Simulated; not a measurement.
# Ge2V6, a composed functional: a self-consistent calculation at fixed positions

Program: an electronic-structure code (development build), plane waves with its own PAW datasets. The cell matches entry 1538974 of the Crystallography Open Database, at 1.038 times its volume per atom.

## Input

Lengths are in Å, energies in eV and positions fractional. Keys for the starting density, mixing and convergence are left out.

```yaml
crystal:
  lattice:
    - [4.83493047, 0.0, 0.0]
    - [0.0, 4.83493047, 0.0]
    - [0.0, 0.0, 4.83493047]
  atoms:
    - { symbol: Ge, position: [0.0, 0.0, 0.0] }
    - { symbol: Ge, position: [0.5, 0.5, 0.5] }
    - { symbol: V, position: [0.25, 0.0, 0.5] }
    - { symbol: V, position: [0.5, 0.75, 0.0] }
    - { symbol: V, position: [0.75, 0.0, 0.5] }
    - { symbol: V, position: [0.5, 0.25, 0.0] }
    - { symbol: V, position: [0.0, 0.5, 0.75] }
    - { symbol: V, position: [0.0, 0.5, 0.25] }
kpoints:
  mp_grid: { grid: [4, 4, 4], shift: [0.5, 0.5, 0.5] }
magnetization:
  spin_polarized: false
scf:
  occupations: { method: methfessel_paxton, width: 0.2113 }
  lower_state_search: "off"
hamiltonian:
  pseudopotentials: { kind: paw }
  xc: { exchange: { slater: 0.86, pbe: 0.14 }, correlation: pbe }
basis:
  ecutwfc: 420
```

## Result

- Free energy: -25478.1768 eV per cell, -3184.7721 eV per atom (its zero depends on the PAW datasets)
- Energy extrapolated to zero smearing: -25478.1658 eV per cell
- Valence electrons: 106
- k-points at the start of the run: 4
- Spin: not polarised

Electrons near each atom are the smooth valence density's integral over a sphere (radii in Å: Ge 1.40, V 1.40). The spheres may overlap, only waves up to 11 Å⁻¹ are summed, and the values aren't ionic charges.

| Atom | Electrons |
|---|---|
| Ge 1 | 13.29 |
| Ge 2 | 13.29 |
| V 3 | 12.45 |
| V 4 | 12.45 |
| V 5 | 12.45 |
| V 6 | 12.45 |
| V 7 | 12.45 |
| V 8 | 12.45 |

Long-wave Fourier components of the smooth valence density, as its integral over the cell times exp(-iG·r), in electrons:

| h k l | d, Å | Re | Im |
|---|---|---|---|
| 0 1 1 | 3.419 | 2.48 | 0.00 |
| 0 1 -1 | 3.419 | 2.48 | 0.00 |
| 1 0 1 | 3.419 | 2.48 | 0.00 |
| 1 0 -1 | 3.419 | 2.48 | 0.00 |
| 1 1 0 | 3.419 | 2.48 | 0.00 |
| 1 -1 0 | 3.419 | 2.48 | 0.00 |
| 0 0 2 | 2.417 | 30.8 | 0.00 |
| 0 2 0 | 2.417 | 30.8 | 0.00 |
| 2 0 0 | 2.417 | 30.8 | 0.00 |
| 0 1 2 | 2.162 | 24.5 | 0.00 |
| 0 1 -2 | 2.162 | 24.5 | 0.00 |
| 0 2 1 | 2.162 | -24.5 | 0.00 |
| 0 2 -1 | 2.162 | -24.5 | 0.00 |
| 1 0 2 | 2.162 | -24.5 | 0.00 |

This state isn't known to be the ground state.
